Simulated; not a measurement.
# GdN, PBE: a self-consistent calculation at fixed positions

Program: an electronic-structure code (development build), plane waves with its own PAW datasets. The cell is a known structure type with other elements put in, then strained and with its atoms displaced. It was generated, and needn't be a real material.

## Input

Lengths are in Å, energies in eV and positions fractional. Keys for the starting density, mixing and convergence are left out.

```yaml
crystal:
  lattice:
    - [0.023924, 2.471076, 2.528317]
    - [2.530249, 0.009664, 2.542577]
    - [2.529325, 2.484412, 0.010589]
  atoms:
    - { symbol: Gd, position: [0.063425, 0.030415, 0.951041] }
    - { symbol: "N", position: [0.462481, 0.489439, 0.563773] }
kpoints:
  mp_grid: { grid: [6, 6, 6], shift: [0.0, 0.5, 0.0] }
magnetization:
  spin_polarized: false
scf:
  occupations: { method: fermi_dirac }
  lower_state_search: "off"
hamiltonian:
  pseudopotentials: { kind: paw }
  xc: pbe
basis:
  ecutwfc: 420
```

## Result

- Free energy: -9711.8537 eV per cell, -4855.9268 eV per atom (its zero depends on the PAW datasets)
- Energy extrapolated to zero smearing: -9711.4873 eV per cell
- Valence electrons: 23
- k-points at the start of the run: 108
- Spin: not polarised

Electrons near each atom are the smooth valence density's integral over a sphere (radii in Å: Gd 1.40, N 1.02). The spheres may overlap, only waves up to 11 Å⁻¹ are summed, and the values aren't ionic charges.

| Atom | Electrons |
|---|---|
| Gd 1 | 16.01 |
| N 2 | 4.79 |

Long-wave Fourier components of the smooth valence density, as its integral over the cell times exp(-iG·r), in electrons:

| h k l | d, Å | Re | Im |
|---|---|---|---|
| 1 1 1 | 2.911 | 6.46 | -2.52 |
| 0 1 0 | 2.896 | 6.64 | -2.17 |
| 0 0 1 | 2.895 | 6.62 | 4.43 |
| 1 0 0 | 2.875 | 6.08 | -4.74 |
| 1 1 0 | 2.530 | 10.2 | -4.03 |
| 0 1 1 | 2.518 | 11.6 | 0.05 |
| 1 0 1 | 2.473 | 11.5 | -1.27 |
| 1 2 1 | 1.794 | 6.40 | -2.50 |
| 1 0 -1 | 1.776 | 5.29 | -2.49 |
| 1 1 2 | 1.772 | 6.65 | -0.61 |
| 0 1 -1 | 1.770 | 6.01 | -1.81 |
| 2 1 1 | 1.767 | 5.61 | -3.08 |
| 1 -1 0 | 1.756 | 6.58 | -0.81 |
| 2 2 1 | 1.526 | 1.47 | -3.16 |

This state isn't known to be the ground state.
